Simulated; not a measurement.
# Ag8Se4, PBE: a self-consistent calculation at fixed positions

Program: an electronic-structure code (development build), plane waves with its own PAW datasets. The cell is strained, with displaced atoms. It was generated, and needn't be a real material.

## Input

Lengths are in Å, energies in eV and positions fractional. Keys for the starting density, mixing and convergence are left out.

```yaml
crystal:
  lattice:
    - [4.358138, 0.011798, 0.009691]
    - [0.019238, 7.054518, -0.023981]
    - [0.017376, -0.026369, 7.711883]
  atoms:
    - { symbol: Ag, position: [0.848872, 0.119122, 0.440015] }
    - { symbol: Ag, position: [0.625027, 0.873335, 0.956912] }
    - { symbol: Ag, position: [0.359815, 0.38531, 0.556881] }
    - { symbol: Ag, position: [0.138676, 0.617175, 0.05334] }
    - { symbol: Ag, position: [0.499325, 0.794757, 0.366411] }
    - { symbol: Ag, position: [0.042502, 0.231329, 0.865203] }
    - { symbol: Ag, position: [0.973489, 0.742296, 0.638204] }
    - { symbol: Ag, position: [0.549174, 0.27835, 0.121933] }
    - { symbol: Se, position: [0.110991, 0.008251, 0.149174] }
    - { symbol: Se, position: [0.368563, 0.00729, 0.641065] }
    - { symbol: Se, position: [0.589676, 0.500957, 0.840854] }
    - { symbol: Se, position: [0.893866, 0.503814, 0.353828] }
kpoints:
  mp_grid: { grid: [4, 3, 3], shift: [0.0, 0.0, 0.5] }
magnetization:
  spin_polarized: false
scf:
  occupations: { method: fermi_dirac }
  lower_state_search: "off"
hamiltonian:
  pseudopotentials: { kind: paw }
  xc: pbe
basis:
  ecutwfc: 420
```

## Result

- Free energy: -82601.1740 eV per cell, -6883.4312 eV per atom (its zero depends on the PAW datasets)
- Energy extrapolated to zero smearing: -82601.1632 eV per cell
- Valence electrons: 216
- k-points at the start of the run: 19
- Spin: not polarised

Electrons near each atom are the smooth valence density's integral over a sphere (radii in Å: Ag 1.40, Se 1.40). The spheres may overlap, only waves up to 11 Å⁻¹ are summed, and the values aren't ionic charges.

| Atom | Electrons |
|---|---|
| Ag 1 | 18.05 |
| Ag 2 | 17.98 |
| Ag 3 | 18.06 |
| Ag 4 | 18.03 |
| Ag 5 | 18.02 |
| Ag 6 | 18.01 |
| Ag 7 | 18.01 |
| Ag 8 | 18.00 |
| Se 9 | 15.02 |
| Se 10 | 15.07 |
| Se 11 | 15.06 |
| Se 12 | 15.02 |

Long-wave Fourier components of the smooth valence density, as the integral over the cell of the density times exp(-iG·r), in electrons:

| h k l | d, Å | Re | Im |
|---|---|---|---|
| 0 0 1 | 7.712 | 0.35 | 0.14 |
| 0 1 0 | 7.054 | 1.87 | -0.51 |
| 0 1 -1 | 5.223 | -3.54 | 1.76 |
| 0 1 1 | 5.187 | -2.52 | -4.78 |
| 1 0 0 | 4.358 | -1.46 | -0.08 |
| 0 0 2 | 3.856 | 25.8 | -1.85 |
| 1 0 1 | 3.801 | 5.95 | -3.01 |
| 1 0 -1 | 3.787 | -8.22 | -0.98 |
| 1 1 0 | 3.717 | -1.86 | -0.71 |
| 1 -1 0 | 3.699 | 2.29 | 0.44 |
| 0 2 0 | 3.527 | -0.92 | 4.70 |
| 0 1 -2 | 3.393 | 1.19 | 10.8 |
| 0 1 2 | 3.374 | 1.44 | -11.5 |
| 1 1 1 | 3.348 | 3.16 | -13.2 |

This state isn't known to be the ground state.
